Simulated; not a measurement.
# Cr2Bi4, PBE: a self-consistent calculation at fixed positions

Program: an electronic-structure code (development build), plane waves with its own PAW datasets. The cell is a known structure type with other elements put in, then strained and with its atoms displaced. It was generated, and needn't be a real material.

## Input

Lengths are in Å, energies in eV and positions fractional. Keys for the starting density, mixing and convergence are left out.

```yaml
crystal:
  lattice:
    - [-0.035939, 5.796849, -0.21317]
    - [7.559968, -2.942747, -0.125003]
    - [3.4796, 0.223808, -6.719741]
  atoms:
    - { symbol: Cr, position: [0.836598, 0.645358, 0.647783] }
    - { symbol: Cr, position: [0.157251, 0.364206, 0.385874] }
    - { symbol: Bi, position: [0.107026, 0.256609, 0.916039] }
    - { symbol: Bi, position: [0.847831, 0.720258, 0.06283] }
    - { symbol: Bi, position: [0.485906, 0.009413, 0.713209] }
    - { symbol: Bi, position: [0.520368, 0.981552, 0.256459] }
kpoints:
  mp_grid: { grid: [4, 3, 3], shift: [0.0, 0.5, 0.0] }
magnetization:
  spin_polarized: false
scf:
  occupations: { method: fermi_dirac }
  lower_state_search: "off"
hamiltonian:
  pseudopotentials: { kind: paw }
  xc: pbe
basis:
  ecutwfc: 420
```

## Result

- Free energy: -56327.4473 eV per cell, -9387.9079 eV per atom (its zero depends on the PAW datasets)
- Energy extrapolated to zero smearing: -56326.9612 eV per cell
- Valence electrons: 88
- k-points at the start of the run: 19
- Spin: not polarised

Electrons near each atom are the smooth valence density's integral over a sphere (radii in Å: Cr 1.40, Bi 1.40). The spheres may overlap, only waves up to 11 Å⁻¹ are summed, and the values aren't ionic charges.

| Atom | Electrons |
|---|---|
| Cr 1 | 12.50 |
| Cr 2 | 12.50 |
| Bi 3 | 12.61 |
| Bi 4 | 12.60 |
| Bi 5 | 12.59 |
| Bi 6 | 12.60 |

Long-wave Fourier components of the smooth valence density, as its integral over the cell times exp(-iG·r), in electrons:

| h k l | d, Å | Re | Im |
|---|---|---|---|
| 0 0 1 | 6.596 | 2.42 | 3.03 |
| 0 1 0 | 6.586 | 6.62 | 1.00 |
| 0 1 1 | 6.513 | 4.01 | 1.52 |
| 1 -1 0 | 5.388 | -0.49 | 2.56 |
| 1 0 0 | 5.210 | 5.35 | 3.00 |
| 1 0 1 | 4.729 | 3.39 | 6.78 |
| 1 -1 -1 | 4.469 | -1.64 | -2.98 |
| 1 -1 1 | 3.929 | 21.5 | 0.32 |
| 0 1 -1 | 3.821 | 6.12 | 1.88 |
| 0 1 2 | 3.778 | 11.8 | -5.48 |
| 0 2 1 | 3.772 | 0.02 | -6.87 |
| 1 1 1 | 3.759 | 10.6 | -4.01 |
| 1 -2 -1 | 3.744 | 6.12 | 4.67 |
| 1 0 -1 | 3.653 | 11.2 | 0.99 |

This state isn't known to be the ground state.
